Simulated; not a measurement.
# Sr4Ga4H4Si4, PBEsol: a self-consistent calculation at fixed positions

Program: an electronic-structure code (development build), plane waves with its own PAW datasets. The cell is a slab in vacuum. It was generated, and needn't be a real material.

## Input

Lengths are in Å, energies in eV and positions fractional. Keys for the starting density, mixing and convergence are left out.

```yaml
crystal:
  lattice:
    - [6.459333, 0.0, 0.0]
    - [2.458871, -6.003965, 0.0]
    - [0.0, 0.0, 23.88960415]
  atoms:
    - { symbol: Sr, position: [0.327921, 0.356685, 0.39665706] }
    - { symbol: Sr, position: [0.791736, 0.754182, 0.47949318] }
    - { symbol: Sr, position: [0.189976, 0.1962, 0.56387388] }
    - { symbol: Sr, position: [0.610412, 0.590628, 0.6441967] }
    - { symbol: Ga, position: [0.474706, 0.813346, 0.35831732] }
    - { symbol: Ga, position: [0.86754, 0.243676, 0.43620715] }
    - { symbol: Ga, position: [0.297447, 0.663265, 0.5314969] }
    - { symbol: Ga, position: [0.749852, 0.073212, 0.60743989] }
    - { symbol: H, position: [0.627381, 0.940694, 0.39365615] }
    - { symbol: H, position: [0.050044, 0.383673, 0.4731195] }
    - { symbol: H, position: [0.481492, 0.801806, 0.55093698] }
    - { symbol: H, position: [0.912647, 0.240681, 0.64063077] }
    - { symbol: Si, position: [0.745944, 0.44334, 0.3558033] }
    - { symbol: Si, position: [0.194616, 0.863101, 0.42866219] }
    - { symbol: Si, position: [0.5848, 0.277297, 0.50905663] }
    - { symbol: Si, position: [0.03111, 0.6956, 0.59375855] }
kpoints:
  mp_grid: { grid: [3, 3, 1], shift: [0.5, 0.0, 0.0] }
magnetization:
  spin_polarized: false
scf:
  occupations: { method: fermi_dirac }
  lower_state_search: "off"
hamiltonian:
  pseudopotentials: { kind: paw }
  xc: pbesol
efield:
  axis: 3
  dipole_correction: true
basis:
  ecutwfc: 420
```

## Result

- Free energy: -31490.2803 eV per cell, -1968.1425 eV per atom (its zero depends on the PAW datasets)
- Energy extrapolated to zero smearing: -31490.1334 eV per cell
- Valence electrons: 112
- k-points at the start of the run: 5
- Spin: not polarised

Electrons near each atom are the smooth valence density's integral over a sphere (radii in Å: Sr 1.40, Ga 1.40, H 0.66, Si 1.40). The spheres may overlap, only waves up to 11 Å⁻¹ are summed, and the values aren't ionic charges.

| Atom | Electrons |
|---|---|
| Sr 1 | 8.02 |
| Sr 2 | 8.08 |
| Sr 3 | 8.04 |
| Sr 4 | 8.00 |
| Ga 5 | 12.12 |
| Ga 6 | 12.21 |
| Ga 7 | 12.25 |
| Ga 8 | 11.95 |
| H 9 | 0.62 |
| H 10 | 0.63 |
| H 11 | 0.63 |
| H 12 | 0.62 |
| Si 13 | 3.18 |
| Si 14 | 3.15 |
| Si 15 | 3.22 |
| Si 16 | 3.34 |

Long-wave Fourier components of the smooth valence density, as the integral over the cell of the density times exp(-iG·r), in electrons:

| h k l | d, Å | Re | Im |
|---|---|---|---|
| 0 0 1 | 23.890 | -92.0 | -2.23 |
| 0 0 2 | 11.945 | 44.9 | 2.08 |
| 0 0 3 | 7.963 | 1.10 | 0.52 |
| 0 1 0 | 6.004 | -0.96 | 3.09 |
| 1 0 0 | 5.978 | -10.1 | 7.61 |
| 0 0 4 | 5.972 | -23.8 | -3.41 |
| 0 1 1 | 5.823 | 2.26 | -0.20 |
| 0 1 -1 | 5.823 | -0.69 | -2.09 |
| 1 0 1 | 5.799 | -1.38 | 1.18 |
| 1 0 -1 | 5.799 | 10.3 | -9.52 |
| 1 1 0 | 5.375 | 12.2 | -8.37 |
| 0 1 2 | 5.364 | -1.12 | -5.02 |
| 0 1 -2 | 5.364 | -1.22 | 0.83 |
| 1 0 2 | 5.346 | 13.1 | -9.13 |

This state isn't known to be the ground state.
